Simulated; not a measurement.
# PdRe2, r2SCAN: a self-consistent calculation at fixed positions

Program: an electronic-structure code (development build), plane waves with its own PAW datasets. The cell is a known structure type with other elements put in, then strained and with its atoms displaced. It was generated, and needn't be a real material.

## Input

Lengths are in Å, energies in eV and positions fractional. Keys for the starting density, mixing and convergence are left out.

```yaml
crystal:
  lattice:
    - [0.046924, 2.97896, 2.81471]
    - [3.016792, -0.01531, 2.876944]
    - [2.997943, 3.022345, 0.003539]
  atoms:
    - { symbol: Pd, position: [0.999617, 0.034814, 0.973481] }
    - { symbol: Re, position: [0.294239, 0.234822, 0.230437] }
    - { symbol: Re, position: [0.741114, 0.737243, 0.742908] }
kpoints:
  mp_grid: { grid: [5, 5, 5], shift: [0.5, 0.0, 0.5] }
magnetization:
  spin_polarized: false
scf:
  occupations: { method: methfessel_paxton, width: 0.0955 }
  lower_state_search: "off"
hamiltonian:
  pseudopotentials: { kind: paw }
  xc: r2scan
basis:
  ecutwfc: 500
```

## Result

- Free energy: -28742.8841 eV per cell, -9580.9614 eV per atom (its zero depends on the PAW datasets)
- Energy extrapolated to zero smearing: -28742.8842 eV per cell
- Valence electrons: 48
- k-points at the start of the run: 63
- Spin: not polarised

Electrons near each atom are the smooth valence density's integral over a sphere (radii in Å: Pd 1.40, Re 1.40). The spheres may overlap, only waves up to 11 Å⁻¹ are summed, and the values aren't ionic charges.

| Atom | Electrons |
|---|---|
| Pd 1 | 18.17 |
| Re 2 | 13.71 |
| Re 3 | 13.68 |

Long-wave Fourier components of the smooth valence density, as its integral over the cell times exp(-iG·r), in electrons:

| h k l | d, Å | Re | Im |
|---|---|---|---|
| 0 1 0 | 3.437 | 12.6 | -2.75 |
| 1 1 1 | 3.411 | 14.9 | -0.49 |
| 0 0 1 | 3.405 | 13.3 | 2.17 |
| 1 0 0 | 3.339 | 9.47 | 0.37 |
| 1 0 1 | 3.008 | -4.82 | 2.42 |
| 0 1 1 | 2.983 | -4.47 | -3.40 |
| 1 1 0 | 2.843 | -4.37 | -2.06 |
| 1 1 2 | 2.128 | 18.0 | 2.39 |
| 1 -1 0 | 2.108 | 17.4 | -0.17 |
| 0 1 -1 | 2.087 | 17.0 | -2.90 |
| 1 2 1 | 2.082 | 17.1 | -0.62 |
| 2 1 1 | 2.046 | 16.6 | -0.83 |
| 1 0 -1 | 2.035 | 16.4 | -3.00 |
| 1 0 2 | 1.814 | 6.39 | 2.13 |

This state isn't known to be the ground state.
